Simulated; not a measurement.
# PdCs2F6, PBE: a self-consistent calculation at fixed positions

Program: an electronic-structure code (development build), plane waves with its own PAW datasets. The cell is a known structure type with other elements put in, then strained and with its atoms displaced. It was generated, and needn't be a real material.

## Input

Lengths are in Å, energies in eV and positions fractional. Keys for the starting density, mixing and convergence are left out.

```yaml
crystal:
  lattice:
    - [6.252199, -0.092171, 0.065201]
    - [-3.205922, 5.261107, -0.213484]
    - [0.052314, -0.167585, 4.911947]
  atoms:
    - { symbol: Pd, position: [0.992946, 0.992746, 0.505239] }
    - { symbol: Cs, position: [0.665296, 0.35334, 0.204911] }
    - { symbol: Cs, position: [0.343714, 0.667901, 0.798404] }
    - { symbol: F, position: [0.141845, 0.306018, 0.287124] }
    - { symbol: F, position: [0.701744, 0.842485, 0.285085] }
    - { symbol: F, position: [0.146993, 0.860288, 0.300152] }
    - { symbol: F, position: [0.294965, 0.153372, 0.723797] }
    - { symbol: F, position: [0.86892, 0.726559, 0.72435] }
    - { symbol: F, position: [0.837842, 0.143103, 0.724144] }
kpoints:
  mp_grid: { grid: [4, 4, 4], shift: [0.0, 0.5, 0.5] }
magnetization:
  spin_polarized: false
scf:
  occupations: { method: fermi_dirac }
  lower_state_search: "off"
hamiltonian:
  pseudopotentials: { kind: paw }
  xc: pbe
basis:
  ecutwfc: 420
```

## Result

- Free energy: -23166.3931 eV per cell, -2574.0437 eV per atom (its zero depends on the PAW datasets)
- Energy extrapolated to zero smearing: -23166.3931 eV per cell
- Valence electrons: 78
- k-points at the start of the run: 32
- Spin: not polarised

Electrons near each atom are the smooth valence density's integral over a sphere (radii in Å: Pd 1.40, Cs 1.40, F 0.96). The spheres may overlap, only waves up to 11 Å⁻¹ are summed, and the values aren't ionic charges.

| Atom | Electrons |
|---|---|
| Pd 1 | 18.50 |
| Cs 2 | 6.71 |
| Cs 3 | 6.71 |
| F 4 | 6.66 |
| F 5 | 6.72 |
| F 6 | 6.75 |
| F 7 | 6.70 |
| F 8 | 6.74 |
| F 9 | 6.69 |

Long-wave Fourier components of the smooth valence density, as its integral over the cell times exp(-iG·r), in electrons:

| h k l | d, Å | Re | Im |
|---|---|---|---|
| 1 -1 0 | 5.428 | 22.1 | 0.12 |
| 1 0 0 | 5.290 | 20.8 | 0.84 |
| 0 1 0 | 5.204 | 20.7 | 1.38 |
| 0 0 1 | 4.902 | -19.4 | 0.83 |
| 1 -1 1 | 3.737 | -15.9 | 0.40 |
| 0 1 -1 | 3.697 | -17.3 | -3.30 |
| 1 0 -1 | 3.629 | -16.0 | -0.23 |
| 1 0 1 | 3.564 | -16.8 | 0.46 |
| 1 -1 -1 | 3.546 | -16.0 | 0.12 |
| 0 1 1 | 3.453 | -14.9 | 1.16 |
| 2 -1 0 | 3.125 | 8.23 | -0.25 |
| 1 -2 0 | 3.071 | 8.21 | -2.53 |
| 1 1 0 | 2.997 | 7.91 | 1.93 |
| 2 -2 0 | 2.714 | -6.91 | -1.75 |

This state isn't known to be the ground state.
